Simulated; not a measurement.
# Se4Y3, r2SCAN: a self-consistent calculation at fixed positions

Program: an electronic-structure code (development build), plane waves with its own PAW datasets. The cell is a crystal's, with a point defect. It was generated, and needn't be a real material.

## Input

Lengths are in Å, energies in eV and positions fractional. Keys for the starting density, mixing and convergence are left out.

```yaml
crystal:
  lattice:
    - [-5.677114, 0.006264, 0.059033]
    - [-0.059033, 0.058364, 5.65251]
    - [2.802777, 5.566458, 2.855102]
  atoms:
    - { symbol: Se, position: [0.015252, 0.015972, 0.008728] }
    - { symbol: Se, position: [0.570765, 0.464583, 0.012575] }
    - { symbol: Se, position: [0.768635, 0.783982, 0.51504] }
    - { symbol: Se, position: [0.293603, 0.203772, 0.512737] }
    - { symbol: "Y", position: [0.769241, 0.26155, 0.51752] }
    - { symbol: "Y", position: [0.236917, 0.724375, 0.479244] }
    - { symbol: "Y", position: [0.523585, 0.979656, 0.033027] }
kpoints:
  mp_grid: { grid: [4, 4, 3], shift: [0.5, 0.5, 0.0] }
magnetization:
  spin_polarized: false
scf:
  occupations: { method: fermi_dirac }
  lower_state_search: "off"
hamiltonian:
  pseudopotentials: { kind: paw }
  xc: r2scan
basis:
  ecutwfc: 500
```

## Result

- Free energy: -33505.7458 eV per cell, -4786.5351 eV per atom (its zero depends on the PAW datasets)
- Energy extrapolated to zero smearing: -33505.7170 eV per cell
- Valence electrons: 97
- k-points at the start of the run: 24
- Spin: not polarised

Electrons near each atom are the smooth valence density's integral over a sphere (radii in Å: Se 1.40, Y 1.40). The spheres may overlap, only waves up to 11 Å⁻¹ are summed, and the values aren't ionic charges.

| Atom | Electrons |
|---|---|
| Se 1 | 15.27 |
| Se 2 | 15.17 |
| Se 3 | 15.29 |
| Se 4 | 15.24 |
| Y 5 | 8.91 |
| Y 6 | 8.89 |
| Y 7 | 8.89 |

Long-wave Fourier components of the smooth valence density, as its integral over the cell times exp(-iG·r), in electrons:

| h k l | d, Å | Re | Im |
|---|---|---|---|
| 0 0 1 | 5.540 | -8.18 | -1.37 |
| 0 1 1 | 5.077 | 4.50 | -4.21 |
| 1 0 0 | 5.056 | -7.07 | 6.18 |
| 1 0 -1 | 5.048 | -4.35 | 3.63 |
| 0 1 0 | 4.992 | 13.1 | -3.27 |
| 1 1 0 | 4.047 | 6.70 | -0.80 |
| 1 -1 -1 | 3.964 | 6.17 | -3.32 |
| 1 1 1 | 3.293 | 28.0 | -10.9 |
| 1 -1 -2 | 3.244 | 26.5 | -5.48 |
| 1 1 -1 | 3.243 | 28.5 | -6.02 |
| 1 -1 0 | 3.203 | 24.8 | -9.80 |
| 0 1 2 | 3.121 | 6.85 | -5.66 |
| 1 0 1 | 3.098 | -4.45 | 5.32 |
| 1 0 -2 | 3.093 | -8.20 | 1.96 |

This state isn't known to be the ground state.
